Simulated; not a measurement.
# O12La4Co4, PBE +U: a self-consistent calculation at fixed positions

Program: an electronic-structure code (development build), plane waves with its own PAW datasets. The cell matches entry 1533633 of the Crystallography Open Database, at 0.986 times its volume per atom.

## Input

Lengths are in Å, energies in eV and positions fractional. Keys for the starting density, mixing and convergence are left out.

```yaml
crystal:
  lattice:
    - [-0.14001321, 0.0, 7.59541301]
    - [-5.33644829, 5.40662411, 0.0]
    - [2.73823075, 2.70331206, -3.79770651]
  atoms:
    - { symbol: O, position: [0.4716, 0.2216, 0.9432] }
    - { symbol: O, position: [0.9716, 0.7216, 0.9432] }
    - { symbol: O, position: [0.0284, 0.2784, 0.0568] }
    - { symbol: O, position: [0.5284, 0.7784, 0.0568] }
    - { symbol: La, position: [0.250095, 9.5e-05, 0.50019] }
    - { symbol: La, position: [0.750095, 0.500095, 0.50019] }
    - { symbol: La, position: [0.249905, 0.499905, 0.49981] }
    - { symbol: La, position: [0.749905, 0.999905, 0.49981] }
    - { symbol: O, position: [0.25795, 0.00455, 0.0573] }
    - { symbol: O, position: [0.75795, 0.50455, 0.0573] }
    - { symbol: O, position: [0.02525, 0.77865, 0.5091] }
    - { symbol: O, position: [0.52525, 0.27865, 0.5091] }
    - { symbol: O, position: [0.24205, 0.49545, 0.9427] }
    - { symbol: O, position: [0.74205, 0.99545, 0.9427] }
    - { symbol: O, position: [0.47475, 0.72135, 0.4909] }
    - { symbol: O, position: [0.97475, 0.22135, 0.4909] }
    - { symbol: Co, position: [0.25, 0.25, 0.0] }
    - { symbol: Co, position: [0.75, 0.75, 0.0] }
    - { symbol: Co, position: [0.25, 0.75, 0.0] }
    - { symbol: Co, position: [0.75, 0.25, 0.0] }
kpoints:
  mp_grid: { grid: [4, 3, 5], shift: [0.0, 0.0, 0.5] }
magnetization:
  spin_polarized: true
scf:
  occupations: { method: fermi_dirac }
hamiltonian:
  pseudopotentials: { kind: paw }
  xc: pbe
  hubbard:
    projectors: all-electron-ortho-atomic
    sites: [{ species: Co, l: d, u_eff: 5.18 }]
basis:
  ecutwfc: 420
```

## Result

- Free energy: -52318.4251 eV per cell, -2615.9213 eV per atom (its zero depends on the PAW datasets)
- Energy extrapolated to zero smearing: -52318.3957 eV per cell
- Valence electrons: 184
- k-points at the start of the run: 31
- Spin: collinear
- Total spin moment of the cell: about 8.0 μB

Electrons near each atom are the smooth valence density's integral over a sphere (radii in Å: O 0.95, La 1.40, Co 1.39). The spheres may overlap, only waves up to 11 Å⁻¹ are summed, and the values aren't ionic charges. The spin moments are the program's own, from other spheres that don't overlap.

| Atom | Electrons | Spin moment, μB |
|---|---|---|
| O 1 | 5.73 | -0.07 |
| O 2 | 5.73 | -0.07 |
| O 3 | 5.73 | -0.07 |
| O 4 | 5.73 | -0.07 |
| La 5 | 8.28 | 0.01 |
| La 6 | 8.28 | 0.01 |
| La 7 | 8.28 | 0.01 |
| La 8 | 8.28 | 0.01 |
| O 9 | 5.74 | -0.05 |
| O 10 | 5.74 | -0.05 |
| O 11 | 5.74 | -0.07 |
| O 12 | 5.74 | -0.07 |
| O 13 | 5.74 | -0.05 |
| O 14 | 5.74 | -0.05 |
| O 15 | 5.74 | -0.07 |
| O 16 | 5.74 | -0.07 |
| Co 17 | 17.75 | 1.99 |
| Co 18 | 17.75 | 1.99 |
| Co 19 | 17.75 | 1.99 |
| Co 20 | 17.75 | 1.99 |

Long-wave Fourier components of the smooth valence density, as the integral over the cell of the density times exp(-iG·r), in electrons:

| h k l | d, Å | Re | Im |
|---|---|---|---|
| 1 -1 -1 | 4.405 | -2.12 | 0.00 |
| 1 1 0 | 4.405 | -2.10 | 0.00 |
| 1 -1 0 | 4.329 | 0.03 | 0.00 |
| 2 0 -1 | 3.798 | -51.1 | 0.00 |
| 0 0 1 | 3.798 | 49.9 | 0.00 |
| 0 2 0 | 3.798 | -49.9 | 0.00 |
| 0 2 1 | 2.703 | -42.3 | 0.00 |
| 2 0 -2 | 2.703 | -41.7 | 0.00 |
| 2 2 -1 | 2.703 | 41.6 | 0.00 |
| 2 -2 -1 | 2.668 | 44.9 | 0.00 |
| 2 0 0 | 2.668 | -44.8 | 0.00 |
| 0 2 -1 | 2.668 | -44.4 | 0.00 |
| 1 -1 -2 | 2.304 | 1.61 | 0.00 |
| 1 3 0 | 2.304 | -1.78 | 0.00 |

This state isn't known to be the ground state.
